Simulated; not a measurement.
# Ti2S4Li2, r2SCAN: a self-consistent calculation at fixed positions

Program: an electronic-structure code (development build), plane waves with its own PAW datasets. The cell is a slab in vacuum. It was generated, and needn't be a real material.

## Input

Lengths are in Å, energies in eV and positions fractional. Keys for the starting density, mixing and convergence are left out.

```yaml
crystal:
  lattice:
    - [3.451485, 0.0, 0.0]
    - [-0.015996, -6.172476, 0.0]
    - [0.0, 0.0, 14.304011]
  atoms:
    - { symbol: Ti, position: [0.099557, 0.99991, 0.024915], spin: 1.0 }
    - { symbol: Ti, position: [0.572643, 0.013185, 0.242858], spin: 1.0 }
    - { symbol: S, position: [0.567862, 0.71845, 0.108679] }
    - { symbol: S, position: [0.065063, 0.764889, 0.326778] }
    - { symbol: S, position: [0.000666, 0.250861, 0.172681] }
    - { symbol: S, position: [0.606132, 0.239352, 0.373332] }
    - { symbol: Li, position: [0.054735, 0.516393, 0.021813] }
    - { symbol: Li, position: [0.643938, 0.49453, 0.253353] }
kpoints:
  mp_grid: { grid: [5, 3, 1], shift: [0.0, 0.0, 0.0] }
magnetization:
  spin_polarized: true
scf:
  occupations: { method: fermi_dirac }
hamiltonian:
  pseudopotentials: { kind: paw }
  xc: r2scan
basis:
  ecutwfc: 500
```

## Result

- Free energy: -9047.9944 eV per cell, -1130.9993 eV per atom (its zero depends on the PAW datasets)
- Energy extrapolated to zero smearing: -9047.9305 eV per cell
- Valence electrons: 54
- k-points at the start of the run: 8
- Spin: collinear
- Total spin moment of the cell: about 2.4 μB

Electrons near each atom are the smooth valence density's integral over a sphere (radii in Å: Ti 1.40, S 1.32, Li 1.40). The spheres may overlap, only waves up to 11 Å⁻¹ are summed, and the values aren't ionic charges. The spin moments are the program's own, from other spheres that don't overlap.

| Atom | Electrons | Spin moment, μB |
|---|---|---|
| Ti 1 | 10.50 | 1.57 |
| Ti 2 | 10.87 | 0.07 |
| S 3 | 5.35 | -0.02 |
| S 4 | 5.18 | -0.07 |
| S 5 | 5.45 | -0.02 |
| S 6 | 5.13 | -0.15 |
| Li 7 | 2.60 | 0.02 |
| Li 8 | 3.07 | 0.00 |

Long-wave Fourier components of the smooth valence density, as its integral over the cell times exp(-iG·r), in electrons:

| h k l | d, Å | Re | Im |
|---|---|---|---|
| 0 0 1 | 14.304 | 15.1 | -34.9 |
| 0 0 2 | 7.152 | -5.52 | -4.88 |
| 0 1 0 | 6.173 | 15.4 | -0.75 |
| 0 1 1 | 5.667 | 5.61 | -5.99 |
| 0 1 -1 | 5.667 | 8.18 | 11.5 |
| 0 0 3 | 4.768 | 10.5 | 0.37 |
| 0 1 2 | 4.673 | 0.83 | 0.39 |
| 0 1 -2 | 4.673 | -1.96 | 3.71 |
| 0 1 3 | 3.773 | 6.93 | 6.92 |
| 0 1 -3 | 3.773 | 3.69 | -0.55 |
| 0 0 4 | 3.576 | 9.54 | -6.47 |
| 1 0 0 | 3.451 | 0.66 | 1.92 |
| 1 0 1 | 3.355 | 12.6 | 0.37 |
| 1 0 -1 | 3.355 | 2.11 | -9.79 |

This state isn't known to be the ground state.
